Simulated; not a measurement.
# B4F8O, PBE: a self-consistent calculation at fixed positions

Program: an electronic-structure code (development build), plane waves with its own PAW datasets. The cell is a crystal's, with a point defect. It was generated, and needn't be a real material.

## Input

Lengths are in Å, energies in eV and positions fractional. Keys for the starting density, mixing and convergence are left out.

```yaml
crystal:
  lattice:
    - [5.555267, 0.008215, 0.001391]
    - [0.009778, 6.64087, -0.025626]
    - [-1.056534, -0.020054, 4.790461]
  atoms:
    - { symbol: B, position: [0.635039, 0.062986, 0.496388] }
    - { symbol: B, position: [0.861438, 0.570237, 0.00174] }
    - { symbol: B, position: [0.354828, 0.93928, 0.509679] }
    - { symbol: B, position: [0.129827, 0.433307, 0.988571] }
    - { symbol: F, position: [0.717358, 0.200231, 0.673393] }
    - { symbol: F, position: [0.770018, 0.694252, 0.823219] }
    - { symbol: F, position: [0.26497, 0.802498, 0.315201] }
    - { symbol: F, position: [0.232085, 0.304309, 0.196871] }
    - { symbol: F, position: [0.752355, 0.031206, 0.275373] }
    - { symbol: F, position: [0.755389, 0.533763, 0.218182] }
    - { symbol: F, position: [0.249159, 0.955533, 0.716105] }
    - { symbol: F, position: [0.251883, 0.457391, 0.780322] }
    - { symbol: O, position: [0.037573, 0.710298, 0.587432] }
kpoints:
  mp_grid: { grid: [4, 3, 4], shift: [0.0, 0.5, 0.5] }
magnetization:
  spin_polarized: false
scf:
  occupations: { method: fermi_dirac }
  lower_state_search: "off"
hamiltonian:
  pseudopotentials: { kind: paw }
  xc: pbe
basis:
  ecutwfc: 420
```

## Result

- Free energy: -7655.3637 eV per cell, -588.8741 eV per atom (its zero depends on the PAW datasets)
- Energy extrapolated to zero smearing: -7655.1934 eV per cell
- Valence electrons: 74
- k-points at the start of the run: 24
- Spin: not polarised

Electrons near each atom are the smooth valence density's integral over a sphere (radii in Å: B 1.15, F 0.96, O 0.95). The spheres may overlap, only waves up to 11 Å⁻¹ are summed, and the values aren't ionic charges.

| Atom | Electrons |
|---|---|
| B 1 | 5.07 |
| B 2 | 5.62 |
| B 3 | 5.37 |
| B 4 | 4.73 |
| F 5 | 6.87 |
| F 6 | 6.90 |
| F 7 | 6.82 |
| F 8 | 6.80 |
| F 9 | 6.78 |
| F 10 | 6.82 |
| F 11 | 6.85 |
| F 12 | 6.80 |
| O 13 | 5.22 |

Long-wave Fourier components of the smooth valence density, as its integral over the cell times exp(-iG·r), in electrons:

| h k l | d, Å | Re | Im |
|---|---|---|---|
| 0 1 0 | 6.641 | -1.69 | 5.57 |
| 1 0 0 | 5.425 | 5.31 | -1.36 |
| 0 0 1 | 4.791 | -4.95 | 2.25 |
| 1 1 0 | 4.204 | -5.72 | 5.71 |
| 1 -1 0 | 4.199 | -7.84 | -5.53 |
| 1 0 -1 | 4.049 | -1.13 | 0.15 |
| 0 1 -1 | 3.900 | -10.1 | -2.32 |
| 0 1 1 | 3.871 | -15.2 | -4.09 |
| 1 1 -1 | 3.469 | -6.67 | -4.49 |
| 1 -1 -1 | 3.446 | 8.11 | 5.08 |
| 0 2 0 | 3.320 | 2.28 | -0.78 |
| 1 0 1 | 3.260 | 3.84 | 3.17 |
| 1 -1 1 | 2.932 | 16.9 | 1.96 |
| 1 1 1 | 2.921 | -14.8 | -3.81 |

This state isn't known to be the ground state.
